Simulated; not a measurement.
# Cu2Hg4Ti2, PBE: a self-consistent calculation at fixed positions

Program: an electronic-structure code (development build), plane waves with its own PAW datasets. The cell is strained, with displaced atoms. It was generated, and needn't be a real material.

## Input

Lengths are in Å, energies in eV and positions fractional. Keys for the starting density, mixing and convergence are left out.

```yaml
crystal:
  lattice:
    - [-6.194789, 2.999965, 3.124467]
    - [2.953887, -0.086466, 2.923917]
    - [3.046635, 3.077661, -0.179214]
  atoms:
    - { symbol: Cu, position: [0.245173, 0.756747, 0.732777] }
    - { symbol: Cu, position: [0.752237, 0.252569, 0.260081] }
    - { symbol: Hg, position: [0.382562, 0.1287, 0.122115] }
    - { symbol: Hg, position: [0.873288, 0.627732, 0.628333] }
    - { symbol: Hg, position: [0.995799, 0.988839, 0.024525] }
    - { symbol: Hg, position: [0.494211, 0.499527, 0.488898] }
    - { symbol: Ti, position: [0.129285, 0.385529, 0.371299] }
    - { symbol: Ti, position: [0.630442, 0.889916, 0.865037] }
kpoints:
  mp_grid: { grid: [3, 5, 5], shift: [0.0, 0.5, 0.0] }
magnetization:
  spin_polarized: false
scf:
  occupations: { method: fermi_dirac }
  lower_state_search: "off"
hamiltonian:
  pseudopotentials: { kind: paw }
  xc: pbe
basis:
  ecutwfc: 420
```

## Result

- Free energy: -73498.4584 eV per cell, -9187.3073 eV per atom (its zero depends on the PAW datasets)
- Energy extrapolated to zero smearing: -73498.3940 eV per cell
- Valence electrons: 142
- k-points at the start of the run: 38
- Spin: not polarised

Electrons near each atom are the smooth valence density's integral over a sphere (radii in Å: Cu 1.40, Hg 1.40, Ti 1.40). The spheres may overlap, only waves up to 11 Å⁻¹ are summed, and the values aren't ionic charges.

| Atom | Electrons |
|---|---|
| Cu 1 | 18.92 |
| Cu 2 | 18.96 |
| Hg 3 | 19.13 |
| Hg 4 | 19.13 |
| Hg 5 | 19.20 |
| Hg 6 | 19.24 |
| Ti 7 | 11.25 |
| Ti 8 | 11.22 |

Long-wave Fourier components of the smooth valence density, as its integral over the cell times exp(-iG·r), in electrons:

| h k l | d, Å | Re | Im |
|---|---|---|---|
| 1 0 0 | 7.057 | 0.13 | 0.64 |
| 0 0 1 | 3.776 | -2.72 | -2.69 |
| 1 0 -1 | 3.657 | -2.20 | -9.34 |
| 0 1 0 | 3.635 | 0.47 | 0.70 |
| 1 -1 -1 | 3.588 | 0.70 | 1.07 |
| 2 0 0 | 3.528 | -3.06 | 12.9 |
| 1 -1 0 | 3.510 | -3.83 | -12.9 |
| 0 1 1 | 3.379 | -3.35 | -11.3 |
| 1 0 1 | 3.076 | 14.2 | 0.94 |
| 2 -1 -1 | 3.044 | 14.5 | 3.16 |
| 1 1 0 | 3.011 | 14.6 | 3.70 |
| 2 0 -1 | 2.892 | 2.07 | 4.03 |
| 2 -1 0 | 2.808 | -0.60 | -0.26 |
| 1 1 1 | 2.695 | -2.35 | -1.72 |

This state isn't known to be the ground state.
